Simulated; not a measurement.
# Cu2S4Cs4, r2SCAN with spin-orbit coupling: a self-consistent calculation at fixed positions

Program: an electronic-structure code (development build), plane waves with its own PAW datasets. The cell is a known structure type with other elements put in, then strained and with its atoms displaced. It was generated, and needn't be a real material.

## Input

Lengths are in Å, energies in eV and positions fractional. Keys for the starting density, mixing and convergence are left out.

```yaml
crystal:
  lattice:
    - [0.002748, 0.003449, 6.419973]
    - [7.47376, -0.021414, 0.003251]
    - [3.716063, 6.965417, -3.204656]
  atoms:
    - { symbol: Cu, position: [0.289969, 0.975116, 0.005823] }
    - { symbol: Cu, position: [0.761913, 0.010593, 0.978186] }
    - { symbol: S, position: [0.884484, 0.25012, 0.791977] }
    - { symbol: S, position: [0.097376, 0.724262, 0.221772] }
    - { symbol: S, position: [0.571295, 0.111653, 0.153358] }
    - { symbol: S, position: [0.394676, 0.948609, 0.780769] }
    - { symbol: Cs, position: [0.155684, 0.201113, 0.31518] }
    - { symbol: Cs, position: [0.859947, 0.784035, 0.72369] }
    - { symbol: Cs, position: [0.35432, 0.511582, 0.699315] }
    - { symbol: Cs, position: [0.641592, 0.501936, 0.313886] }
kpoints:
  mp_grid: { grid: [3, 3, 3], shift: [0.5, 0.5, 0.5] }
magnetization:
  noncollinear: true
  spin_orbit: true
scf:
  occupations: { method: gaussian, width: 0.1468 }
hamiltonian:
  pseudopotentials: { kind: paw_fr }
  xc: r2scan
basis:
  ecutwfc: 500
```

## Result

- Free energy: -39581.5302 eV per cell, -3958.1530 eV per atom (its zero depends on the PAW datasets)
- Energy extrapolated to zero smearing: -39581.4498 eV per cell
- Valence electrons: 98
- k-points at the start of the run: 14
- Spin: spinor wavefunctions, with every site's spin moment under 0.01 μB

Electrons near each atom are the smooth valence density's integral over a sphere (radii in Å: Cu 1.40, S 1.32, Cs 1.40). The spheres may overlap, only waves up to 11 Å⁻¹ are summed, and the values aren't ionic charges.

| Atom | Electrons |
|---|---|
| Cu 1 | 18.33 |
| Cu 2 | 18.42 |
| S 3 | 5.28 |
| S 4 | 5.22 |
| S 5 | 5.24 |
| S 6 | 5.27 |
| Cs 7 | 6.68 |
| Cs 8 | 6.69 |
| Cs 9 | 6.70 |
| Cs 10 | 6.69 |

Long-wave Fourier components of the smooth valence density, as its integral over the cell times exp(-iG·r), in electrons:

| h k l | d, Å | Re | Im |
|---|---|---|---|
| 0 0 1 | 6.978 | 33.1 | 3.20 |
| 0 1 0 | 6.604 | 33.3 | 0.53 |
| 0 1 1 | 6.573 | 35.0 | 4.38 |
| 1 0 0 | 5.835 | -3.94 | -0.50 |
| 1 0 -1 | 5.830 | 0.61 | 1.86 |
| 1 1 0 | 4.872 | 1.71 | 0.77 |
| 1 -1 -1 | 4.868 | -3.28 | 1.11 |
| 1 -1 0 | 4.001 | -4.99 | -1.34 |
| 1 1 -1 | 4.000 | 3.74 | 1.68 |
| 1 1 1 | 3.989 | -3.94 | 2.72 |
| 1 -1 -2 | 3.984 | -2.59 | -1.96 |
| 0 1 -1 | 3.959 | 40.6 | -2.15 |
| 0 1 2 | 3.939 | 37.9 | 1.49 |
| 1 0 1 | 3.769 | -7.38 | 2.03 |

A later search on this cell and these settings reached a lower state, so the state above isn't the ground state.
